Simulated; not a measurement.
# V6Rh2, PBE: a self-consistent calculation at fixed positions

Program: an electronic-structure code (development build), plane waves with its own PAW datasets. The cell is disordered. It was generated, and needn't be a real material.

## Input

Lengths are in Å, energies in eV and positions fractional. Keys for the starting density, mixing and convergence are left out.

```yaml
crystal:
  lattice:
    - [4.861455, -0.170384, -0.794544]
    - [-0.310261, 4.874316, -1.138838]
    - [-0.368848, 0.063906, 5.217758]
  atoms:
    - { symbol: V, position: [0.917649, 0.557849, 0.265049] }
    - { symbol: V, position: [0.033151, 0.03351, 0.582817] }
    - { symbol: V, position: [0.273305, 0.446663, 0.950157] }
    - { symbol: V, position: [0.849208, 0.647969, 0.757796] }
    - { symbol: V, position: [0.605118, 0.185201, 0.73374] }
    - { symbol: V, position: [0.435984, 0.727398, 0.418276] }
    - { symbol: Rh, position: [0.295463, 0.144427, 0.265885] }
    - { symbol: Rh, position: [0.721391, 0.971117, 0.125399] }
kpoints:
  mp_grid: { grid: [4, 4, 4], shift: [0.5, 0.5, 0.5] }
magnetization:
  spin_polarized: false
scf:
  occupations: { method: fermi_dirac }
  lower_state_search: "off"
hamiltonian:
  pseudopotentials: { kind: paw }
  xc: pbe
basis:
  ecutwfc: 420
```

## Result

- Free energy: -30277.2903 eV per cell, -3784.6613 eV per atom (its zero depends on the PAW datasets)
- Energy extrapolated to zero smearing: -30277.0968 eV per cell
- Valence electrons: 112
- k-points at the start of the run: 32
- Spin: not polarised

Electrons near each atom are the smooth valence density's integral over a sphere (radii in Å: V 1.40, Rh 1.40). The spheres may overlap, only waves up to 11 Å⁻¹ are summed, and the values aren't ionic charges.

| Atom | Electrons |
|---|---|
| V 1 | 12.29 |
| V 2 | 12.51 |
| V 3 | 12.38 |
| V 4 | 12.47 |
| V 5 | 12.48 |
| V 6 | 12.47 |
| Rh 7 | 16.46 |
| Rh 8 | 16.48 |

Long-wave Fourier components of the smooth valence density, as the integral over the cell of the density times exp(-iG·r), in electrons:

| h k l | d, Å | Re | Im |
|---|---|---|---|
| 0 0 1 | 4.953 | -1.58 | -9.93 |
| 0 1 0 | 4.872 | 9.14 | -1.09 |
| 1 0 0 | 4.766 | -0.28 | 3.89 |
| 1 0 -1 | 3.962 | 7.59 | 1.80 |
| 0 1 -1 | 3.959 | -10.8 | 0.88 |
| 1 -1 0 | 3.615 | 7.14 | -1.07 |
| 1 1 0 | 3.231 | -18.9 | 11.0 |
| 1 1 -1 | 3.221 | -3.31 | 8.38 |
| 0 1 1 | 3.132 | -4.10 | -11.4 |
| 1 0 1 | 3.073 | -11.3 | 7.42 |
| 1 -1 -1 | 2.946 | -7.02 | 8.27 |
| 1 -1 1 | 2.896 | 5.08 | 9.48 |
| 0 0 2 | 2.477 | -16.6 | -2.42 |
| 1 0 -2 | 2.463 | -18.0 | -4.62 |

This state isn't known to be the ground state.
